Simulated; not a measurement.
# K2O4Cr2, r2SCAN +U: a self-consistent calculation at fixed positions

Program: an electronic-structure code (development build), plane waves with its own PAW datasets. The cell matches entry 1534559 of the Crystallography Open Database, at 1.007 times its volume per atom.

## Input

Lengths are in Å, energies in eV and positions fractional. Keys for the starting density, mixing and convergence are left out.

```yaml
crystal:
  lattice:
    - [3.05176493, 1.76194454, 11.95762469]
    - [-1.52588247, 0.88097227, 5.97881234]
    - [0.0, -1.76194454, 5.97881234]
  atoms:
    - { symbol: K, position: [0.0, 0.0, 0.0] }
    - { symbol: K, position: [0.5, 0.0, 0.0] }
    - { symbol: O, position: [0.11205, 0.2241, 0.2241] }
    - { symbol: O, position: [0.61205, 0.2241, 0.2241] }
    - { symbol: O, position: [0.38795, 0.7759, 0.7759] }
    - { symbol: O, position: [0.88795, 0.7759, 0.7759] }
    - { symbol: Cr, position: [0.25, 0.5, 0.5], spin: 3.0 }
    - { symbol: Cr, position: [0.75, 0.5, 0.5], spin: -3.0 }
kpoints:
  mp_grid: { grid: [4, 7, 7], shift: [0.5, 0.0, 0.0] }
magnetization:
  spin_polarized: true
scf:
  occupations: { method: fermi_dirac }
hamiltonian:
  pseudopotentials: { kind: paw }
  xc: r2scan
  hubbard: { projectors: atomic, sites: [{ species: Cr, l: d, u_eff: 1.67 }] }
basis:
  ecutwfc: 500
```

## Result

- Free energy: -12129.0648 eV per cell, -1516.1331 eV per atom (its zero depends on the PAW datasets)
- Energy extrapolated to zero smearing: -12129.0648 eV per cell
- Valence electrons: 70
- k-points at the start of the run: 56
- Spin: collinear
- Total spin moment of the cell: about 0.0 μB

Electrons near each atom are the smooth valence density's integral over a sphere (radii in Å: K 1.40, O 0.95, Cr 1.40). The spheres may overlap, only waves up to 11 Å⁻¹ are summed, and the values aren't ionic charges. The spin moments are the program's own, from other spheres that don't overlap.

| Atom | Electrons | Spin moment, μB |
|---|---|---|
| K 1 | 7.98 | 0.00 |
| K 2 | 7.98 | 0.00 |
| O 3 | 5.75 | 0.00 |
| O 4 | 5.75 | 0.00 |
| O 5 | 5.75 | 0.00 |
| O 6 | 5.75 | 0.00 |
| Cr 7 | 13.75 | 2.50 |
| Cr 8 | 13.75 | -2.50 |

Long-wave Fourier components of the smooth valence density, as its integral over the cell times exp(-iG·r), in electrons:

| h k l | d, Å | Re | Im |
|---|---|---|---|
| 2 1 1 | 5.979 | -20.4 | 0.00 |
| 4 2 2 | 2.989 | 18.1 | 0.00 |
| 0 0 1 | 2.615 | -5.42 | 0.00 |
| 0 1 0 | 2.615 | -5.42 | 0.00 |
| 2 0 0 | 2.615 | -5.43 | 0.00 |
| 2 1 0 | 2.535 | 9.76 | 0.00 |
| 2 0 1 | 2.535 | 9.76 | 0.00 |
| 0 1 1 | 2.535 | 9.77 | 0.00 |
| 2 1 2 | 2.277 | 33.9 | 0.00 |
| 2 2 1 | 2.277 | 33.9 | 0.00 |
| 4 1 1 | 2.277 | 33.9 | 0.00 |
| 4 2 1 | 2.128 | 1.94 | 0.00 |
| 4 1 2 | 2.128 | 1.94 | 0.00 |
| 2 2 2 | 2.128 | 1.93 | 0.00 |

This state isn't known to be the ground state.
